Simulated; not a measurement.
# CaCN2, r2SCAN: a self-consistent calculation at fixed positions

Program: an electronic-structure code (development build), plane waves with its own PAW datasets. The cell is strained, with displaced atoms. It was generated, and needn't be a real material.

## Input

Lengths are in Å, energies in eV and positions fractional. Keys for the starting density, mixing and convergence are left out.

```yaml
crystal:
  lattice:
    - [1.449985, -3.544446, -0.016119]
    - [-0.027332, 2.03342, -3.157026]
    - [3.643308, 3.499711, 0.030966]
  atoms:
    - { symbol: Ca, position: [0.015535, 0.050863, 0.980797] }
    - { symbol: C, position: [0.505017, 0.500998, 0.50997] }
    - { symbol: "N", position: [0.36099, 0.639133, 0.128012] }
    - { symbol: "N", position: [0.640013, 0.368712, 0.911139] }
kpoints:
  mp_grid: { grid: [6, 6, 4], shift: [0.0, 0.0, 0.0] }
magnetization:
  spin_polarized: false
scf:
  occupations: { method: fermi_dirac }
  lower_state_search: "off"
hamiltonian:
  pseudopotentials: { kind: paw }
  xc: r2scan
basis:
  ecutwfc: 500
```

## Result

- Free energy: -2836.1926 eV per cell, -709.0481 eV per atom (its zero depends on the PAW datasets)
- Energy extrapolated to zero smearing: -2836.1848 eV per cell
- Valence electrons: 24
- k-points at the start of the run: 76
- Spin: not polarised

Electrons near each atom are the smooth valence density's integral over a sphere (radii in Å: Ca 1.40, C 1.06, N 1.02). The spheres may overlap, only waves up to 11 Å⁻¹ are summed, and the values aren't ionic charges.

| Atom | Electrons |
|---|---|
| Ca 1 | 8.99 |
| C 2 | 3.21 |
| N 3 | 4.59 |
| N 4 | 4.62 |

Long-wave Fourier components of the smooth valence density, as the integral over the cell of the density times exp(-iG·r), in electrons:

| h k l | d, Å | Re | Im |
|---|---|---|---|
| 0 0 1 | 4.578 | 11.0 | 0.28 |
| 1 0 0 | 3.227 | -0.89 | -0.49 |
| 1 -1 -1 | 3.186 | -1.53 | -0.24 |
| 0 1 0 | 3.169 | -1.28 | -1.75 |
| 1 0 -1 | 2.980 | 7.55 | -1.13 |
| 1 -1 0 | 2.976 | 6.59 | 1.13 |
| 0 1 1 | 2.931 | 7.25 | -1.23 |
| 1 0 1 | 2.391 | 0.92 | 0.60 |
| 0 1 -1 | 2.369 | 0.45 | -2.36 |
| 1 -1 -2 | 2.360 | 1.01 | -1.30 |
| 0 0 2 | 2.289 | 6.69 | 0.71 |
| 1 -1 1 | 2.119 | 4.81 | 1.22 |
| 1 0 -2 | 2.110 | 5.26 | -0.75 |
| 0 1 2 | 2.091 | 5.28 | -0.85 |

This state isn't known to be the ground state.
